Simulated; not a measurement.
# Br2Sb2S4Mn2, BLYP: a self-consistent calculation at fixed positions

Program: an electronic-structure code (development build), plane waves with its own PAW datasets. The cell is disordered. It was generated, and needn't be a real material.

## Input

Lengths are in Å, energies in eV and positions fractional. Keys for the starting density, mixing and convergence are left out.

```yaml
crystal:
  lattice:
    - [5.733458, -0.548987, 0.013495]
    - [0.653252, 7.246874, -0.2375]
    - [-2.335439, -0.641836, 5.548102]
  atoms:
    - { symbol: Br, position: [0.410217, 0.733069, 0.841004] }
    - { symbol: Br, position: [0.570842, 0.219621, 0.64159] }
    - { symbol: Sb, position: [0.94077, 0.930334, 0.758535] }
    - { symbol: Sb, position: [0.079615, 0.341113, 0.65047] }
    - { symbol: S, position: [0.599548, 0.578789, 0.503848] }
    - { symbol: S, position: [0.550083, 0.426587, 0.057981] }
    - { symbol: S, position: [0.968857, 0.624527, 0.356245] }
    - { symbol: S, position: [0.996689, 0.308613, 0.081857] }
    - { symbol: Mn, position: [0.305405, 0.87605, 0.284231] }
    - { symbol: Mn, position: [0.782725, 0.016943, 0.227466] }
kpoints:
  mp_grid: { grid: [4, 3, 3], shift: [0.5, 0.5, 0.0] }
magnetization:
  spin_polarized: false
scf:
  occupations: { method: cold, width: 0.0303 }
  lower_state_search: "off"
hamiltonian:
  pseudopotentials: { kind: paw }
  xc: blyp
basis:
  ecutwfc: 420
```

## Result

- Free energy: -30019.7071 eV per cell, -3001.9707 eV per atom (its zero depends on the PAW datasets)
- Energy extrapolated to zero smearing: -30019.7069 eV per cell
- Valence electrons: 98
- k-points at the start of the run: 18
- Spin: not polarised

Electrons near each atom are the smooth valence density's integral over a sphere (radii in Å: Br 1.40, Sb 1.40, S 1.32, Mn 1.40). The spheres may overlap, only waves up to 11 Å⁻¹ are summed, and the values aren't ionic charges.

| Atom | Electrons |
|---|---|
| Br 1 | 6.03 |
| Br 2 | 6.07 |
| Sb 3 | 12.87 |
| Sb 4 | 12.86 |
| S 5 | 5.07 |
| S 6 | 5.06 |
| S 7 | 5.11 |
| S 8 | 5.09 |
| Mn 9 | 13.81 |
| Mn 10 | 13.85 |

Long-wave Fourier components of the smooth valence density, as its integral over the cell times exp(-iG·r), in electrons:

| h k l | d, Å | Re | Im |
|---|---|---|---|
| 0 1 0 | 7.154 | 14.3 | 1.77 |
| 0 0 1 | 5.522 | -7.14 | -2.52 |
| 1 0 0 | 5.332 | 12.2 | 3.64 |
| 1 0 -1 | 4.864 | -5.39 | -6.59 |
| 0 1 -1 | 4.826 | -5.71 | 11.5 |
| 1 -1 0 | 4.438 | -1.02 | 15.0 |
| 1 1 -1 | 4.212 | 12.2 | 6.30 |
| 1 1 0 | 4.129 | 11.5 | -0.32 |
| 0 1 1 | 4.025 | 12.7 | -10.6 |
| 1 -1 -1 | 3.856 | 6.10 | -13.6 |
| 0 2 0 | 3.577 | 7.78 | 22.4 |
| 0 2 -1 | 3.294 | 7.08 | 13.8 |
| 1 0 1 | 3.268 | -0.49 | 12.9 |
| 1 -1 1 | 3.164 | 0.28 | 17.7 |

This state isn't known to be the ground state.
